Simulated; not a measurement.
# O3VCu, a composed functional: a self-consistent calculation at fixed positions

Program: an electronic-structure code (development build), plane waves with its own PAW datasets. The cell is strained, with displaced atoms. It was generated, and needn't be a real material.

## Input

Lengths are in Å, energies in eV and positions fractional. Keys for the starting density, mixing and convergence are left out.

```yaml
crystal:
  lattice:
    - [5.024475, -0.000263, -0.012606]
    - [2.402516, 4.951493, 0.011079]
    - [-2.445828, 1.184761, 4.214049]
  atoms:
    - { symbol: O, position: [0.378736, 0.196048, 0.963999], spin: 0.0 }
    - { symbol: V, position: [0.20099, 0.967368, 0.857707], spin: 2.0 }
    - { symbol: O, position: [0.01884, 0.768814, 0.593578], spin: 0.0 }
    - { symbol: O, position: [0.287142, 0.77295, 0.228256], spin: 0.0 }
    - { symbol: Cu, position: [0.194014, 0.445264, 0.343171], spin: -1.0 }
kpoints:
  mp_grid: { grid: [3, 2, 3], shift: [0, 0, 0] }
magnetization:
  spin_polarized: true
scf:
  occupations: { method: fermi_dirac }
hamiltonian:
  pseudopotentials: { kind: paw }
  xc: { preset: r2scan0, exx: 0.083 }
basis:
  ecutwfc: 500
```

## Result

The hybrid ran on the mesh above. Its free energy and density were then corrected to a 5×4×4 mesh, by adding the change that an r2SCAN run showed between the two meshes.

- Free energy: -11246.5084 eV per cell, -2249.3017 eV per atom (its zero depends on the PAW datasets)
- Valence electrons: 50
- k-points at the start of the run: 10
- Spin: collinear
- Total spin moment of the cell: about 0.0 μB

Electrons near each atom are the smooth valence density's integral over a sphere (radii in Å: O 0.95, V 1.40, Cu 1.40). The spheres may overlap, only waves up to 11 Å⁻¹ are summed, and the values aren't ionic charges. The spin moments are the program's own, from other spheres that don't overlap.

| Atom | Electrons | Spin moment, μB |
|---|---|---|
| O 1 | 5.55 | -0.18 |
| V 2 | 12.76 | 0.93 |
| O 3 | 5.48 | -0.52 |
| O 4 | 5.48 | -0.48 |
| Cu 5 | 17.76 | -0.31 |

Long-wave Fourier components of the smooth valence density, as the integral over the cell of the density times exp(-iG·r), in electrons:

| h k l | d, Å | Re | Im |
|---|---|---|---|
| 0 1 0 | 4.762 | -2.38 | 2.21 |
| 0 0 1 | 4.204 | -1.24 | -6.99 |
| 1 0 -1 | 4.160 | -0.17 | -2.15 |
| 1 1 0 | 4.147 | -4.17 | 9.58 |
| 1 0 0 | 3.790 | 8.37 | -32.7 |
| 0 1 1 | 3.694 | 12.4 | 15.1 |
| 1 1 -1 | 3.683 | -7.51 | -20.6 |
| 0 1 -1 | 2.794 | 15.7 | -20.2 |
| 1 -1 -1 | 2.773 | -19.6 | -18.1 |
| 1 2 0 | 2.723 | 15.7 | -3.47 |
| 1 1 1 | 2.534 | 12.9 | -5.23 |
| 2 1 -1 | 2.511 | -13.0 | -6.38 |
| 1 0 -2 | 2.507 | -20.4 | 5.52 |
| 1 -1 0 | 2.430 | -1.53 | -0.64 |

This state isn't known to be the ground state. The atoms' spin moments are those before the correction to the finer mesh. A hybrid can settle in a wrong state on a partly filled d or f shell, so these values are doubtful.
